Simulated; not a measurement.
# O2S2Pr2Cu2, a composed functional: a self-consistent calculation at fixed positions

Program: an electronic-structure code (development build), plane waves with its own PAW datasets. The cell is strained, with displaced atoms. It was generated, and needn't be a real material.

## Input

Lengths are in Å, energies in eV and positions fractional. Keys for the starting density, mixing and convergence are left out.

```yaml
crystal:
  lattice:
    - [4.041813, 0.084035, -0.019776]
    - [0.084035, 3.866365, -0.058607]
    - [-0.042341, -0.125481, 8.652016]
  atoms:
    - { symbol: O, position: [0.735274, 0.255942, 0.998974] }
    - { symbol: O, position: [0.248705, 0.748028, 0.997867] }
    - { symbol: S, position: [0.26388, 0.255168, 0.668109] }
    - { symbol: S, position: [0.756075, 0.769764, 0.337113] }
    - { symbol: Pr, position: [0.265662, 0.249185, 0.144307] }
    - { symbol: Pr, position: [0.734977, 0.74886, 0.852459] }
    - { symbol: Cu, position: [0.743062, 0.228214, 0.499312] }
    - { symbol: Cu, position: [0.246008, 0.73562, 0.496345] }
kpoints:
  mp_grid: { grid: [5, 5, 2], shift: [0.5, 0.0, 0.5] }
magnetization:
  spin_polarized: false
scf:
  occupations: { method: gaussian, width: 0.0532 }
  lower_state_search: "off"
hamiltonian:
  pseudopotentials: { kind: paw }
  xc: { exchange: { rpw86: 0.75, rpbe: 0.25 }, correlation: lda }
basis:
  ecutwfc: 420
```

## Result

- Free energy: -30486.3235 eV per cell, -3810.7904 eV per atom (its zero depends on the PAW datasets)
- Energy extrapolated to zero smearing: -30486.2957 eV per cell
- Valence electrons: 88
- k-points at the start of the run: 25
- Spin: not polarised

Electrons near each atom are the smooth valence density's integral over a sphere (radii in Å: O 0.95, S 1.32, Pr 1.40, Cu 1.40). The spheres may overlap, only waves up to 11 Å⁻¹ are summed, and the values aren't ionic charges.

| Atom | Electrons |
|---|---|
| O 1 | 5.76 |
| O 2 | 5.76 |
| S 3 | 5.49 |
| S 4 | 5.52 |
| Pr 5 | 10.50 |
| Pr 6 | 10.50 |
| Cu 7 | 18.60 |
| Cu 8 | 18.54 |

Long-wave Fourier components of the smooth valence density, as its integral over the cell times exp(-iG·r), in electrons:

| h k l | d, Å | Re | Im |
|---|---|---|---|
| 0 0 1 | 8.649 | -16.4 | -0.15 |
| 0 0 2 | 4.324 | 35.4 | 1.17 |
| 1 0 0 | 4.039 | -2.48 | -0.03 |
| 0 1 0 | 3.863 | 0.83 | 0.06 |
| 1 0 -1 | 3.672 | 4.51 | 0.16 |
| 1 0 1 | 3.647 | -6.28 | -0.62 |
| 0 1 -1 | 3.566 | 3.70 | 0.25 |
| 0 1 1 | 3.489 | -5.86 | -0.77 |
| 1 0 -2 | 2.965 | 14.4 | -0.40 |
| 1 0 2 | 2.939 | -14.8 | 0.22 |
| 0 1 -2 | 2.924 | 16.0 | -0.22 |
| 0 0 3 | 2.883 | -24.6 | -1.48 |
| 1 1 0 | 2.852 | 21.8 | 5.24 |
| 0 1 2 | 2.840 | -14.6 | 0.22 |

This state isn't known to be the ground state.
